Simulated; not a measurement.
# Sm2S4Rb2, PBE: a self-consistent calculation at fixed positions

Program: an electronic-structure code (development build), plane waves with its own PAW datasets. The cell matches entry 4030794 of the Crystallography Open Database, at 1.042 times its volume per atom.

## Input

Lengths are in Å, energies in eV and positions fractional. Keys for the starting density, mixing and convergence are left out.

```yaml
crystal:
  lattice:
    - [4.1996263, 2.42465318, 15.46182181]
    - [-2.09981315, 1.21232659, 7.73091091]
    - [0.0, -2.42465318, 7.73091091]
  atoms:
    - { symbol: Sm, position: [0.25, 0.5, 0.5], spin: 5.0 }
    - { symbol: Sm, position: [0.75, 0.5, 0.5], spin: 5.0 }
    - { symbol: S, position: [0.11605, 0.2321, 0.2321] }
    - { symbol: S, position: [0.61605, 0.2321, 0.2321] }
    - { symbol: S, position: [0.38395, 0.7679, 0.7679] }
    - { symbol: S, position: [0.88395, 0.7679, 0.7679] }
    - { symbol: Rb, position: [0.0, 0.0, 0.0] }
    - { symbol: Rb, position: [0.5, 0.0, 0.0] }
kpoints:
  mp_grid: { grid: [3, 5, 5], shift: [0.0, 0.5, 0.5] }
magnetization:
  spin_polarized: true
scf:
  occupations: { method: methfessel_paxton, width: 0.0127 }
hamiltonian:
  pseudopotentials: { kind: paw }
  xc: pbe
basis:
  ecutwfc: 420
```

## Result

- Free energy: -26645.4290 eV per cell, -3330.6786 eV per atom (its zero depends on the PAW datasets)
- Energy extrapolated to zero smearing: -26645.4290 eV per cell
- Valence electrons: 74
- k-points at the start of the run: 38 (the crystal's symmetry wasn't imposed)
- Spin: collinear
- Total spin moment of the cell: about 10.0 μB

Electrons near each atom are the smooth valence density's integral over a sphere (radii in Å: Sm 1.40, S 1.32, Rb 1.40). The spheres may overlap, only waves up to 11 Å⁻¹ are summed, and the values aren't ionic charges. The spin moments are the program's own, from other spheres that don't overlap.

| Atom | Electrons | Spin moment, μB |
|---|---|---|
| Sm 1 | 13.62 | 5.24 |
| Sm 2 | 13.62 | 5.24 |
| S 3 | 5.32 | -0.15 |
| S 4 | 5.33 | -0.13 |
| S 5 | 5.32 | -0.15 |
| S 6 | 5.33 | -0.13 |
| Rb 7 | 7.47 | -0.01 |
| Rb 8 | 7.47 | -0.01 |

Long-wave Fourier components of the smooth valence density, as its integral over the cell times exp(-iG·r), in electrons:

| h k l | d, Å | Re | Im |
|---|---|---|---|
| 2 1 1 | 7.731 | -20.1 | 0.00 |
| 4 2 2 | 3.865 | 20.1 | 0.00 |
| 0 1 0 | 3.593 | -8.27 | 0.00 |
| 2 0 0 | 3.593 | -8.27 | 0.00 |
| 0 0 1 | 3.593 | -8.27 | 0.00 |
| 0 1 1 | 3.470 | 16.4 | 0.00 |
| 2 0 1 | 3.470 | 16.4 | 0.00 |
| 2 1 0 | 3.470 | 16.4 | 0.00 |
| 2 2 1 | 3.081 | 36.6 | 0.00 |
| 4 1 1 | 3.081 | 36.6 | 0.00 |
| 2 1 2 | 3.081 | 36.6 | 0.00 |
| 2 2 2 | 2.862 | -3.51 | 0.00 |
| 4 1 2 | 2.862 | -3.52 | 0.00 |
| 4 2 1 | 2.862 | -3.53 | 0.00 |

This state isn't known to be the ground state. An open f shell has many self-consistent states, and a run often ends in a higher one.
